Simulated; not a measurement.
# ReH3, a composed functional: a self-consistent calculation at fixed positions

Program: an electronic-structure code (development build), plane waves with its own PAW datasets. The system is an isolated atom, molecule or cluster in a periodic box.

## Input

Lengths are in Å, energies in eV and positions fractional. Keys for the starting density, mixing and convergence are left out.

```yaml
crystal:
  lattice:
    - [13.054128, 0.0, 0.0]
    - [0.0, 13.054128, 0.0]
    - [0.0, 0.0, 13.054128]
  atoms:
    - { symbol: Re, position: [0.5, 0.5, 0.5], spin: 2 }
    - { symbol: H, position: [0.626677334, 0.5, 0.5] }
    - { symbol: H, position: [0.436661333, 0.60970579, 0.5] }
    - { symbol: H, position: [0.436661333, 0.39029421, 0.5] }
kpoints:
  mp_grid: { grid: [1, 1, 1], shift: [0, 0, 0] }
magnetization:
  spin_polarized: true
scf:
  occupations: { method: fermi_dirac }
hamiltonian:
  pseudopotentials: { kind: paw }
  xc: { preset: r2scan0, exx: 0.103 }
basis:
  ecutwfc: 500
```

## Result

- Free energy: -10920.3908 eV per cell, -2730.0977 eV per atom (its zero depends on the PAW datasets)
- Energy extrapolated to zero smearing: -10920.3906 eV per cell
- Valence electrons: 18
- k-points at the start of the run: 1
- Spin: collinear
- Total spin moment of the cell: about 2.0 μB

Electrons near each atom are the smooth valence density's integral over a sphere (radii in Å: Re 1.40, H 0.66). The spheres may overlap, only waves up to 11 Å⁻¹ are summed, and the values aren't ionic charges. The spin moments are the program's own, from other spheres that don't overlap.

| Atom | Electrons | Spin moment, μB |
|---|---|---|
| Re 1 | 13.60 | 0.57 |
| H 2 | 0.71 | -0.02 |
| H 3 | 0.72 | -0.02 |
| H 4 | 0.72 | -0.02 |

Long-wave Fourier components of the smooth valence density, as its integral over the cell times exp(-iG·r), in electrons:

| h k l | d, Å | Re | Im |
|---|---|---|---|
| 0 0 1 | 13.054 | -17.4 | 0.00 |
| 0 1 0 | 13.054 | -17.0 | 0.00 |
| 1 0 0 | 13.054 | -16.9 | -0.06 |
| 0 1 1 | 9.231 | 16.4 | 0.00 |
| 0 1 -1 | 9.231 | 16.4 | 0.00 |
| 1 0 1 | 9.231 | 16.3 | 0.06 |
| 1 0 -1 | 9.231 | 16.3 | 0.06 |
| 1 1 0 | 9.231 | 16.0 | -0.14 |
| 1 -1 0 | 9.231 | 16.0 | -0.14 |
| 1 1 1 | 7.537 | -15.4 | 0.13 |
| 1 1 -1 | 7.537 | -15.4 | 0.13 |
| 1 -1 1 | 7.537 | -15.4 | 0.13 |
| 1 -1 -1 | 7.537 | -15.4 | 0.13 |
| 0 0 2 | 6.527 | 15.7 | 0.00 |

This state isn't known to be the ground state.
